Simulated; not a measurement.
# O4Gd2Sr2, a composed functional: a self-consistent calculation at fixed positions

Program: an electronic-structure code (development build), plane waves with its own PAW datasets. The cell is a known structure type with other elements put in, then strained and with its atoms displaced. It was generated, and needn't be a real material.

## Input

Lengths are in Å, energies in eV and positions fractional. Keys for the starting density, mixing and convergence are left out.

```yaml
crystal:
  lattice:
    - [0.04693, 4.872699, 0.004269]
    - [4.832709, 0.04693, 0.015823]
    - [2.421963, 2.454997, -5.558149]
  atoms:
    - { symbol: O, position: [0.227999, 0.227027, 0.559209] }
    - { symbol: O, position: [0.978846, 0.46671, 0.088638] }
    - { symbol: O, position: [0.552303, 0.033582, 0.946902] }
    - { symbol: O, position: [0.814386, 0.752582, 0.436821] }
    - { symbol: Gd, position: [0.968828, 0.995308, 0.015197] }
    - { symbol: Gd, position: [0.756758, 0.237527, 0.501512] }
    - { symbol: Sr, position: [0.561935, 0.530889, 0.976072] }
    - { symbol: Sr, position: [0.227452, 0.774532, 0.512792] }
kpoints:
  mp_grid: { grid: [4, 4, 3], shift: [0.5, 0.0, 0.0] }
magnetization:
  spin_polarized: false
scf:
  occupations: { method: fermi_dirac, width: 0.0605 }
  lower_state_search: "off"
hamiltonian:
  pseudopotentials: { kind: paw }
  xc:
    exchange: { pbe: { weight: 1.0, kappa: 0.745, mu: 0.1006 } }
    correlation: { pbe: { weight: 1.0, beta: 0.0488 } }
basis:
  ecutwfc: 420
```

## Result

- Free energy: -27576.5966 eV per cell, -3447.0746 eV per atom (its zero depends on the PAW datasets)
- Energy extrapolated to zero smearing: -27576.1900 eV per cell
- Valence electrons: 80
- k-points at the start of the run: 24
- Spin: not polarised

Electrons near each atom are the smooth valence density's integral over a sphere (radii in Å: O 0.95, Gd 1.40, Sr 1.40). The spheres may overlap, only waves up to 11 Å⁻¹ are summed, and the values aren't ionic charges.

| Atom | Electrons |
|---|---|
| O 1 | 5.60 |
| O 2 | 5.62 |
| O 3 | 5.63 |
| O 4 | 5.63 |
| Gd 5 | 16.03 |
| Gd 6 | 16.01 |
| Sr 7 | 8.25 |
| Sr 8 | 8.30 |

Long-wave Fourier components of the smooth valence density, as its integral over the cell times exp(-iG·r), in electrons:

| h k l | d, Å | Re | Im |
|---|---|---|---|
| 0 0 1 | 5.568 | -0.48 | -0.79 |
| 1 0 0 | 4.466 | 11.9 | 14.4 |
| 1 0 1 | 4.461 | 6.69 | -6.36 |
| 0 1 0 | 4.443 | 10.1 | -7.53 |
| 0 1 1 | 4.422 | 7.96 | 9.27 |
| 1 1 1 | 3.464 | -0.37 | 0.94 |
| 1 -1 0 | 3.398 | -0.26 | -0.16 |
| 1 0 -1 | 2.955 | -0.78 | 5.85 |
| 0 1 -1 | 2.953 | 1.36 | 2.99 |
| 1 0 2 | 2.950 | 0.41 | 1.50 |
| 1 1 0 | 2.949 | 12.5 | 1.57 |
| 0 1 2 | 2.935 | 3.32 | -3.20 |
| 1 1 2 | 2.934 | 13.8 | 1.40 |
| 1 -1 1 | 2.905 | 12.9 | 3.43 |

This state isn't known to be the ground state.
